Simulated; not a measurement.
# AuCrS2, PBE with spin-orbit coupling: a self-consistent calculation at fixed positions

Program: an electronic-structure code (development build), plane waves with its own PAW datasets. The cell is strained, with displaced atoms. It was generated, and needn't be a real material.

## Input

Lengths are in Å, energies in eV and positions fractional. Keys for the starting density, mixing and convergence are left out.

```yaml
crystal:
  lattice:
    - [1.751534, 3.037244, 0.001518]
    - [-1.757019, 3.040411, 0.001234]
    - [-1.754608, 1.017786, 7.204812]
  atoms:
    - { symbol: Au, position: [0.874964, 0.338856, 0.499267] }
    - { symbol: Cr, position: [0.381901, 0.400333, 0.022064], spin: 3, spin_axis: [-0.40553, -0.18355, 0.89546] }
    - { symbol: S, position: [0.01399, 0.096622, 0.846839] }
    - { symbol: S, position: [0.817445, 0.449165, 0.191303] }
kpoints:
  mp_grid: { grid: [6, 6, 3], shift: [0.5, 0.5, 0.0] }
magnetization:
  noncollinear: true
  spin_orbit: true
scf:
  occupations: { method: fermi_dirac }
hamiltonian:
  pseudopotentials: { kind: paw_fr }
  xc: pbe
basis:
  ecutwfc: 420
```

## Result

- Free energy: -18369.7533 eV per cell, -4592.4383 eV per atom (its zero depends on the PAW datasets)
- Energy extrapolated to zero smearing: -18369.7343 eV per cell
- Valence electrons: 45
- k-points at the start of the run: 108
- Spin: spinor wavefunctions
- Total spin moment of the cell: about (0.7, -0.6, 2.7) μB

Electrons near each atom are the smooth valence density's integral over a sphere (radii in Å: Au 1.40, Cr 1.40, S 1.32). The spheres may overlap, only waves up to 11 Å⁻¹ are summed, and the values aren't ionic charges. The spin moments are the program's own, under a smooth weight round each atom that overlaps its neighbours', so an atom can show some of a neighbour's spin and they needn't add up to the total.

| Atom | Electrons | Spin moment (x, y, z), μB |
|---|---|---|
| Au 1 | 17.81 | 0.01, -0.01, 0.02 |
| Cr 2 | 13.82 | 0.55, -0.47, 2.25 |
| S 3 | 5.48 | 0.01, -0.01, 0.06 |
| S 4 | 5.73 | 0.03, -0.02, 0.12 |

Long-wave Fourier components of the smooth valence density, as its integral over the cell times exp(-iG·r), in electrons:

| h k l | d, Å | Re | Im |
|---|---|---|---|
| 0 0 1 | 7.205 | 0.23 | -2.43 |
| 0 0 2 | 3.602 | 19.8 | -1.80 |
| 0 1 1 | 3.011 | -1.38 | 8.53 |
| 1 1 0 | 3.009 | 6.30 | -6.47 |
| 1 0 0 | 3.007 | 5.01 | 4.06 |
| 0 1 0 | 2.927 | -13.8 | -17.2 |
| 1 1 1 | 2.926 | 0.46 | 19.7 |
| 1 0 -1 | 2.923 | -14.5 | -15.5 |
| 0 1 2 | 2.650 | -12.0 | -7.94 |
| 1 1 -1 | 2.648 | 0.01 | 15.7 |
| 1 0 1 | 2.648 | -10.9 | -10.8 |
| 1 1 2 | 2.487 | 5.61 | 0.85 |
| 0 1 -1 | 2.487 | -0.85 | -1.01 |
| 1 0 -2 | 2.484 | 0.28 | -2.47 |

This state isn't known to be the ground state.
